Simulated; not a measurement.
# V2Sr, r2SCAN: a self-consistent calculation at fixed positions

Program: an electronic-structure code (development build), plane waves with its own PAW datasets. The cell is a known structure type with other elements put in, at an estimated volume. It was generated, and needn't be a real material.

## Input

Lengths are in Å, energies in eV and positions fractional. Keys for the starting density, mixing and convergence are left out.

```yaml
crystal:
  lattice:
    - [4.400292, 0.0, 0.0]
    - [-2.200146, 3.810765, 0.0]
    - [0.0, 0.0, 3.453993]
  atoms:
    - { symbol: V, position: [0.3333, 0.6667, 0.5] }
    - { symbol: V, position: [0.6666, 0.3333, 0.5] }
    - { symbol: Sr, position: [0.0, 0.0, 0.0] }
kpoints:
  mp_grid: { grid: [5, 5, 5], shift: [0.0, 0.0, 0.5] }
magnetization:
  spin_polarized: false
scf:
  occupations: { method: fermi_dirac }
  lower_state_search: "off"
hamiltonian:
  pseudopotentials: { kind: paw }
  xc: r2scan
basis:
  ecutwfc: 500
```

## Result

- Free energy: -9385.0764 eV per cell, -3128.3588 eV per atom (its zero depends on the PAW datasets)
- Energy extrapolated to zero smearing: -9385.0095 eV per cell
- Valence electrons: 36
- k-points at the start of the run: 27
- Spin: not polarised

Electrons near each atom are the smooth valence density's integral over a sphere (radii in Å: V 1.40, Sr 1.40). The spheres may overlap, only waves up to 11 Å⁻¹ are summed, and the values aren't ionic charges.

| Atom | Electrons |
|---|---|
| V 1 | 12.20 |
| V 2 | 12.20 |
| Sr 3 | 8.35 |

Long-wave Fourier components of the smooth valence density, as its integral over the cell times exp(-iG·r), in electrons:

| h k l | d, Å | Re | Im |
|---|---|---|---|
| 0 1 0 | 3.811 | -3.75 | 0.00 |
| 1 0 0 | 3.811 | -3.76 | 0.00 |
| 1 -1 0 | 3.811 | -3.76 | 0.00 |
| 0 0 1 | 3.454 | -12.8 | 0.00 |
| 0 1 1 | 2.559 | 11.1 | 0.00 |
| 0 1 -1 | 2.559 | 11.1 | 0.00 |
| 1 0 1 | 2.559 | 11.1 | 0.00 |
| 1 0 -1 | 2.559 | 11.1 | 0.00 |
| 1 -1 1 | 2.559 | 11.1 | 0.00 |
| 1 -1 -1 | 2.559 | 11.1 | 0.00 |
| 1 1 0 | 2.200 | 15.4 | 0.00 |
| 1 -2 0 | 2.200 | 15.4 | 0.00 |
| 2 -1 0 | 2.200 | 15.4 | 0.01 |
| 0 2 0 | 1.905 | -3.12 | 0.00 |

This state isn't known to be the ground state.
